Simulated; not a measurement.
# Cu2Se2, PBE +U: a self-consistent calculation at fixed positions

Program: an electronic-structure code (development build), plane waves with its own PAW datasets. The cell is a known structure type with other elements put in, at an estimated volume. It was generated, and needn't be a real material.

## Input

Lengths are in Å, energies in eV and positions fractional. Keys for the starting density, mixing and convergence are left out.

```yaml
crystal:
  lattice:
    - [2.81259125, 2.81259125, 0.0]
    - [-2.81259125, 2.81259125, 0.0]
    - [0.0, 0.0, 5.6251825]
  atoms:
    - { symbol: Cu, position: [0.0, 0.0, 0.0], spin: 1.0 }
    - { symbol: Cu, position: [0.5, 0.5, 0.5], spin: 1.0 }
    - { symbol: Se, position: [0.5, 0.0, 0.25] }
    - { symbol: Se, position: [0.0, 0.5, 0.75] }
kpoints:
  mp_grid: { grid: [5, 5, 3], shift: [0.0, 0.0, 0.5] }
magnetization:
  spin_polarized: true
scf:
  occupations: { method: fermi_dirac }
hamiltonian:
  pseudopotentials: { kind: paw }
  xc: pbe
  hubbard:
    projectors: all-electron-ortho-atomic
    sites: [{ species: Cu, l: d, u_eff: 6.68 }]
basis:
  ecutwfc: 420
```

## Result

- Free energy: -24187.2646 eV per cell, -6046.8161 eV per atom (its zero depends on the PAW datasets)
- Energy extrapolated to zero smearing: -24187.2040 eV per cell
- Valence electrons: 70
- k-points at the start of the run: 12
- Spin: collinear, with every site's spin moment under 0.01 μB

Electrons near each atom are the smooth valence density's integral over a sphere (radii in Å: Cu 1.40, Se 1.40). The spheres may overlap, only waves up to 11 Å⁻¹ are summed, and the values aren't ionic charges.

| Atom | Electrons |
|---|---|
| Cu 1 | 18.51 |
| Cu 2 | 18.51 |
| Se 3 | 14.93 |
| Se 4 | 14.93 |

Long-wave Fourier components of the smooth valence density, as the integral over the cell of the density times exp(-iG·r), in electrons:

| h k l | d, Å | Re | Im |
|---|---|---|---|
| 0 1 1 | 3.248 | 30.1 | -22.7 |
| 0 1 -1 | 3.248 | 30.1 | 22.7 |
| 1 0 1 | 3.248 | 30.1 | 22.7 |
| 1 0 -1 | 3.248 | 30.1 | -22.7 |
| 0 0 2 | 2.813 | 7.55 | 0.00 |
| 1 1 0 | 2.813 | 7.56 | 0.00 |
| 1 -1 0 | 2.813 | 7.56 | 0.00 |
| 0 2 0 | 1.989 | 38.2 | 0.00 |
| 1 1 2 | 1.989 | 38.2 | 0.00 |
| 1 1 -2 | 1.989 | 38.2 | 0.00 |
| 1 -1 2 | 1.989 | 38.2 | 0.00 |
| 1 -1 -2 | 1.989 | 38.2 | 0.00 |
| 2 0 0 | 1.989 | 38.2 | 0.00 |
| 0 1 3 | 1.696 | 19.7 | 13.0 |

This state isn't known to be the ground state.
